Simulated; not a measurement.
# Sb2F6, LDA: a self-consistent calculation at fixed positions

Program: an electronic-structure code (development build), plane waves with its own PAW datasets. The cell is disordered. It was generated, and needn't be a real material.

## Input

Lengths are in Å, energies in eV and positions fractional. Keys for the starting density, mixing and convergence are left out.

```yaml
crystal:
  lattice:
    - [5.783462, -0.864244, 0.162203]
    - [1.227549, 5.110828, 0.825349]
    - [0.192289, -0.362948, 4.817517]
  atoms:
    - { symbol: Sb, position: [0.453559, 0.28465, 0.798672] }
    - { symbol: Sb, position: [0.59033, 0.73712, 0.243717] }
    - { symbol: F, position: [0.764675, 0.213599, 0.313869] }
    - { symbol: F, position: [0.096435, 0.89983, 0.305472] }
    - { symbol: F, position: [0.995328, 0.406629, 0.549155] }
    - { symbol: F, position: [0.226649, 0.836769, 0.726339] }
    - { symbol: F, position: [0.844891, 0.900298, 0.672372] }
    - { symbol: F, position: [0.991189, 0.151231, 0.937371] }
kpoints:
  mp_grid: { grid: [3, 4, 4], shift: [0.0, 0.5, 0.5] }
magnetization:
  spin_polarized: false
scf:
  occupations: { method: fermi_dirac }
  lower_state_search: "off"
hamiltonian:
  pseudopotentials: { kind: paw }
  xc: lda
basis:
  ecutwfc: 420
```

## Result

- Free energy: -17417.7365 eV per cell, -2177.2171 eV per atom (its zero depends on the PAW datasets)
- Energy extrapolated to zero smearing: -17417.5900 eV per cell
- Valence electrons: 72
- k-points at the start of the run: 24
- Spin: not polarised

Electrons near each atom are the smooth valence density's integral over a sphere (radii in Å: Sb 1.40, F 0.96). The spheres may overlap, only waves up to 11 Å⁻¹ are summed, and the values aren't ionic charges.

| Atom | Electrons |
|---|---|
| Sb 1 | 12.45 |
| Sb 2 | 12.44 |
| F 3 | 6.45 |
| F 4 | 6.40 |
| F 5 | 6.43 |
| F 6 | 6.44 |
| F 7 | 6.43 |
| F 8 | 6.39 |

Long-wave Fourier components of the smooth valence density, as the integral over the cell of the density times exp(-iG·r), in electrons:

| h k l | d, Å | Re | Im |
|---|---|---|---|
| 1 0 0 | 5.811 | 1.80 | 5.34 |
| 0 1 0 | 5.279 | 10.2 | -1.73 |
| 0 0 1 | 4.803 | -4.95 | 3.99 |
| 1 1 0 | 4.082 | 10.7 | -2.40 |
| 1 0 1 | 3.837 | 4.72 | -1.07 |
| 1 -1 0 | 3.754 | 6.32 | 1.90 |
| 0 1 1 | 3.714 | 14.3 | -5.06 |
| 1 0 -1 | 3.580 | -18.3 | -5.11 |
| 0 1 -1 | 3.411 | -8.78 | -5.06 |
| 1 1 1 | 3.304 | -13.9 | -3.03 |
| 1 -1 -1 | 2.980 | -2.00 | -1.82 |
| 1 1 -1 | 2.947 | 17.4 | 0.77 |
| 1 -1 1 | 2.936 | 17.8 | 2.07 |
| 2 0 0 | 2.906 | 10.9 | -2.89 |

This state isn't known to be the ground state.
